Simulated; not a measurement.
# LiRhF6, a composed functional +U: a self-consistent calculation at fixed positions

Program: an electronic-structure code (development build), plane waves with its own PAW datasets. The cell is a slab in vacuum. It was generated, and needn't be a real material.

## Input

Lengths are in Å, energies in eV and positions fractional. Keys for the starting density, mixing and convergence are left out.

```yaml
crystal:
  lattice:
    - [4.976899, 0.0, 0.0]
    - [-2.495372, -4.694719, 0.0]
    - [0.0, 0.0, 15.526336]
  atoms:
    - { symbol: Li, position: [0.759518, 0.315362, 0.1752] }
    - { symbol: Rh, position: [0.047646, 0.954347, 0.041889] }
    - { symbol: F, position: [0.262579, 0.738129, 0.011629] }
    - { symbol: F, position: [0.798126, 0.656063, 0.104684] }
    - { symbol: F, position: [0.210395, 0.548698, 0.214522] }
    - { symbol: F, position: [0.864751, 0.166246, 0.072289] }
    - { symbol: F, position: [0.705505, 0.993165, 0.24655] }
    - { symbol: F, position: [0.287463, 0.070058, 0.141845] }
kpoints:
  mp_grid: { grid: [4, 4, 1], shift: [0.0, 0.5, 0.0] }
magnetization:
  spin_polarized: true
scf:
  occupations: { method: fermi_dirac, width: 0.0223 }
hamiltonian:
  pseudopotentials: { kind: paw }
  xc: { exchange: slater, correlation: pbe }
  hubbard:
    projectors: all-electron-ortho-atomic
    sites: [{ species: Rh, l: d, u_eff: 2.91 }]
basis:
  ecutwfc: 420
```

## Result

- Free energy: -11121.5539 eV per cell, -1390.1942 eV per atom (its zero depends on the PAW datasets)
- Energy extrapolated to zero smearing: -11121.5486 eV per cell
- Valence electrons: 62
- k-points at the start of the run: 8
- Spin: collinear
- Total spin moment of the cell: about 2.0 μB

Electrons near each atom are the smooth valence density's integral over a sphere (radii in Å: Li 1.40, Rh 1.40, F 0.96). The spheres may overlap, only waves up to 11 Å⁻¹ are summed, and the values aren't ionic charges. The spin moments are the program's own, from other spheres that don't overlap.

| Atom | Electrons | Spin moment, μB |
|---|---|---|
| Li 1 | 3.17 | 0.00 |
| Rh 2 | 16.94 | 0.27 |
| F 3 | 6.59 | 0.12 |
| F 4 | 6.68 | 0.06 |
| F 5 | 6.38 | 0.62 |
| F 6 | 6.69 | 0.11 |
| F 7 | 6.39 | 0.59 |
| F 8 | 6.60 | 0.03 |

Eigenvalues of the Hubbard occupation matrices (spin up; spin down):

- Rh 2 4d: 0.38 0.41 0.99 0.99 0.99; 0.37 0.41 0.66 0.98 0.99

Long-wave Fourier components of the smooth valence density, as the integral over the cell of the density times exp(-iG·r), in electrons:

| h k l | d, Å | Re | Im |
|---|---|---|---|
| 0 0 1 | 15.526 | 41.9 | -34.0 |
| 0 0 2 | 7.763 | 10.0 | -32.6 |
| 0 0 3 | 5.175 | 2.49 | -14.8 |
| 0 1 0 | 4.695 | 17.2 | 7.53 |
| 0 1 1 | 4.494 | 14.3 | 0.39 |
| 0 1 -1 | 4.494 | 13.2 | 13.7 |
| 1 -1 0 | 4.400 | 0.89 | -0.56 |
| 1 0 0 | 4.395 | 16.5 | -3.53 |
| 1 -1 1 | 4.233 | 8.10 | -5.71 |
| 1 -1 -1 | 4.233 | 0.73 | -8.74 |
| 1 0 1 | 4.229 | 17.4 | -9.95 |
| 1 0 -1 | 4.229 | 14.5 | -0.15 |
| 0 1 2 | 4.017 | 9.54 | -0.73 |
| 0 1 -2 | 4.017 | 9.29 | 14.6 |

This state isn't known to be the ground state.
